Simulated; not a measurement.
# InKRb2F6, PBE: a self-consistent calculation at fixed positions

Program: an electronic-structure code (development build), plane waves with its own PAW datasets. The cell is strained, with displaced atoms. It was generated, and needn't be a real material.

## Input

Lengths are in Å, energies in eV and positions fractional. Keys for the starting density, mixing and convergence are left out.

```yaml
crystal:
  lattice:
    - [-0.088294, 4.422033, 4.52568]
    - [4.464444, 0.00188, 4.435506]
    - [4.667723, 4.535138, -0.201399]
  atoms:
    - { symbol: In, position: [0.007219, 0.988943, 0.996943] }
    - { symbol: K, position: [0.508687, 0.502357, 0.493475] }
    - { symbol: Rb, position: [0.247197, 0.235903, 0.259433] }
    - { symbol: Rb, position: [0.752109, 0.736445, 0.752321] }
    - { symbol: F, position: [0.230787, 0.227468, 0.774155] }
    - { symbol: F, position: [0.765578, 0.777332, 0.219266] }
    - { symbol: F, position: [0.776414, 0.231221, 0.224393] }
    - { symbol: F, position: [0.235857, 0.771085, 0.761546] }
    - { symbol: F, position: [0.244024, 0.751519, 0.240615] }
    - { symbol: F, position: [0.78399, 0.221792, 0.767739] }
kpoints:
  mp_grid: { grid: [4, 4, 4], shift: [0.0, 0.0, 0.5] }
magnetization:
  spin_polarized: false
scf:
  occupations: { method: fermi_dirac }
  lower_state_search: "off"
hamiltonian:
  pseudopotentials: { kind: paw }
  xc: pbe
basis:
  ecutwfc: 420
```

## Result

- Free energy: -18530.8271 eV per cell, -1853.0827 eV per atom (its zero depends on the PAW datasets)
- Energy extrapolated to zero smearing: -18530.8271 eV per cell
- Valence electrons: 82
- k-points at the start of the run: 32
- Spin: not polarised

Electrons near each atom are the smooth valence density's integral over a sphere (radii in Å: In 1.40, K 1.40, Rb 1.40, F 0.96). The spheres may overlap, only waves up to 11 Å⁻¹ are summed, and the values aren't ionic charges.

| Atom | Electrons |
|---|---|
| In 1 | 11.65 |
| K 2 | 7.98 |
| Rb 3 | 7.44 |
| Rb 4 | 7.44 |
| F 5 | 6.69 |
| F 6 | 6.71 |
| F 7 | 6.69 |
| F 8 | 6.70 |
| F 9 | 6.70 |
| F 10 | 6.72 |

Long-wave Fourier components of the smooth valence density, as its integral over the cell times exp(-iG·r), in electrons:

| h k l | d, Å | Re | Im |
|---|---|---|---|
| 0 0 1 | 5.457 | 7.85 | 0.00 |
| 1 0 0 | 5.278 | 8.12 | -0.27 |
| 1 1 1 | 5.149 | 7.45 | 0.58 |
| 0 1 0 | 5.147 | 8.04 | 0.84 |
| 0 1 1 | 4.602 | 17.4 | 0.77 |
| 1 1 0 | 4.573 | 17.6 | -1.93 |
| 1 0 1 | 4.476 | 17.4 | 2.00 |
| 1 0 -1 | 3.351 | 12.2 | -0.36 |
| 1 1 2 | 3.248 | 11.5 | 1.29 |
| 0 1 -1 | 3.237 | 11.8 | -0.22 |
| 1 -1 0 | 3.171 | 11.4 | 0.69 |
| 2 1 1 | 3.162 | 11.3 | 0.55 |
| 1 2 1 | 3.147 | 11.1 | 2.56 |
| 0 1 2 | 2.842 | 1.70 | 0.23 |

This state isn't known to be the ground state.
